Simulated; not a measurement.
# Cs2Ag2Tm2S6, r2SCAN: a self-consistent calculation at fixed positions

Program: an electronic-structure code (development build), plane waves with its own PAW datasets. The cell is a known structure type with other elements put in, then strained and with its atoms displaced. It was generated, and needn't be a real material.

## Input

Lengths are in Å, energies in eV and positions fractional. Keys for the starting density, mixing and convergence are left out.

```yaml
crystal:
  lattice:
    - [3.947148, -0.006922, -0.003255]
    - [1.98643, -7.358617, 0.008273]
    - [0.008335, 0.013652, -10.382258]
  atoms:
    - { symbol: Cs, position: [0.673294, 0.510355, 0.733768] }
    - { symbol: Cs, position: [0.251542, 0.48314, 0.264941] }
    - { symbol: Ag, position: [0.40386, 0.081695, 0.776141] }
    - { symbol: Ag, position: [0.546683, 0.913695, 0.231693] }
    - { symbol: Tm, position: [0.002215, 0.986834, 0.024364] }
    - { symbol: Tm, position: [0.908253, 0.022876, 0.504966] }
    - { symbol: S, position: [0.960591, 0.842631, 0.728169] }
    - { symbol: S, position: [0.917832, 0.086182, 0.267766] }
    - { symbol: S, position: [0.350092, 0.239468, 0.956029] }
    - { symbol: S, position: [0.53977, 0.801539, 0.467685] }
    - { symbol: S, position: [0.643112, 0.771076, 0.066326] }
    - { symbol: S, position: [0.337877, 0.284869, 0.554126] }
kpoints:
  mp_grid: { grid: [5, 3, 2], shift: [0.5, 0.5, 0.0] }
magnetization:
  spin_polarized: false
scf:
  occupations: { method: fermi_dirac, width: 0.0117 }
  lower_state_search: standard
hamiltonian:
  pseudopotentials: { kind: paw }
  xc: r2scan
basis:
  ecutwfc: 500
```

## Result

- Free energy: -57869.8597 eV per cell, -4822.4883 eV per atom (its zero depends on the PAW datasets)
- Energy extrapolated to zero smearing: -57869.8558 eV per cell
- Valence electrons: 138
- k-points at the start of the run: 16
- Spin: not polarised

Electrons near each atom are the smooth valence density's integral over a sphere (radii in Å: Cs 1.40, Ag 1.40, Tm 1.40, S 1.32). The spheres may overlap, only waves up to 11 Å⁻¹ are summed, and the values aren't ionic charges.

| Atom | Electrons |
|---|---|
| Cs 1 | 6.75 |
| Cs 2 | 6.71 |
| Ag 3 | 18.21 |
| Ag 4 | 18.73 |
| Tm 5 | 20.96 |
| Tm 6 | 20.98 |
| S 7 | 5.27 |
| S 8 | 5.61 |
| S 9 | 5.42 |
| S 10 | 5.35 |
| S 11 | 5.85 |
| S 12 | 5.31 |

Long-wave Fourier components of the smooth valence density, as its integral over the cell times exp(-iG·r), in electrons:

| h k l | d, Å | Re | Im |
|---|---|---|---|
| 0 0 1 | 10.382 | 1.57 | -2.72 |
| 0 1 0 | 7.355 | 66.8 | 0.32 |
| 0 1 -1 | 6.009 | -10.6 | 8.42 |
| 0 1 1 | 5.994 | 20.2 | -1.09 |
| 0 0 2 | 5.191 | 1.45 | -8.07 |
| 0 1 -2 | 4.247 | 8.69 | 1.23 |
| 0 1 2 | 4.236 | 22.9 | -7.44 |
| 1 1 0 | 3.816 | 0.43 | 7.08 |
| 1 0 0 | 3.809 | 1.35 | 5.24 |
| 0 2 0 | 3.678 | 43.4 | 2.88 |
| 1 1 1 | 3.582 | -4.93 | -9.21 |
| 1 1 -1 | 3.580 | -4.19 | -3.65 |
| 1 0 1 | 3.579 | 7.44 | -10.4 |
| 1 0 -1 | 3.573 | -8.22 | -7.58 |

This state isn't known to be the ground state.
